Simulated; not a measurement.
# Si2Ag2, revPBE: a self-consistent calculation at fixed positions

Program: an electronic-structure code (development build), plane waves with its own PAW datasets. The cell is a crystal's, with a point defect. It was generated, and needn't be a real material.

## Input

Lengths are in Å, energies in eV and positions fractional. Keys for the starting density, mixing and convergence are left out.

```yaml
crystal:
  lattice:
    - [0.059837, 4.347235, -0.031212]
    - [4.324975, 0.059837, 0.028438]
    - [2.158384, 2.240876, -4.9847]
  atoms:
    - { symbol: Si, position: [0.424686, 0.365138, 0.213449] }
    - { symbol: Si, position: [0.647621, 0.623328, 0.754536] }
    - { symbol: Ag, position: [0.733356, 0.247693, 0.522861] }
    - { symbol: Ag, position: [0.291093, 0.743479, 0.47868] }
kpoints:
  mp_grid: { grid: [5, 5, 4], shift: [0.0, 0.0, 0.0] }
magnetization:
  spin_polarized: false
scf:
  occupations: { method: tetrahedron }
  lower_state_search: "off"
hamiltonian:
  pseudopotentials: { kind: paw }
  xc: revpbe
basis:
  ecutwfc: 420
```

## Result

- Free energy: -16466.6074 eV per cell, -4116.6519 eV per atom (its zero depends on the PAW datasets)
- Valence electrons: 46
- k-points at the start of the run: 51
- Spin: not polarised

Electrons near each atom are the smooth valence density's integral over a sphere (radii in Å: Si 1.40, Ag 1.40). The spheres may overlap, only waves up to 11 Å⁻¹ are summed, and the values aren't ionic charges.

| Atom | Electrons |
|---|---|
| Si 1 | 3.29 |
| Si 2 | 3.43 |
| Ag 3 | 18.20 |
| Ag 4 | 18.18 |

Long-wave Fourier components of the smooth valence density, as its integral over the cell times exp(-iG·r), in electrons:

| h k l | d, Å | Re | Im |
|---|---|---|---|
| 0 0 1 | 4.983 | -31.3 | 0.24 |
| 1 0 1 | 4.005 | -1.52 | 0.24 |
| 0 1 0 | 3.986 | -2.98 | -0.09 |
| 1 0 0 | 3.962 | -8.12 | 1.06 |
| 0 1 1 | 3.946 | 1.53 | -0.32 |
| 1 1 1 | 3.108 | -23.4 | 1.18 |
| 1 -1 0 | 3.023 | -22.6 | 2.01 |
| 1 0 2 | 2.658 | 2.93 | -0.23 |
| 0 1 -1 | 2.652 | -2.07 | -0.12 |
| 1 1 2 | 2.638 | 22.8 | -1.32 |
| 1 1 0 | 2.636 | 22.4 | -1.13 |
| 1 0 -1 | 2.620 | 7.73 | -0.72 |
| 0 1 2 | 2.617 | -5.90 | 0.02 |
| 1 -1 1 | 2.608 | 22.3 | -2.43 |

This state isn't known to be the ground state.
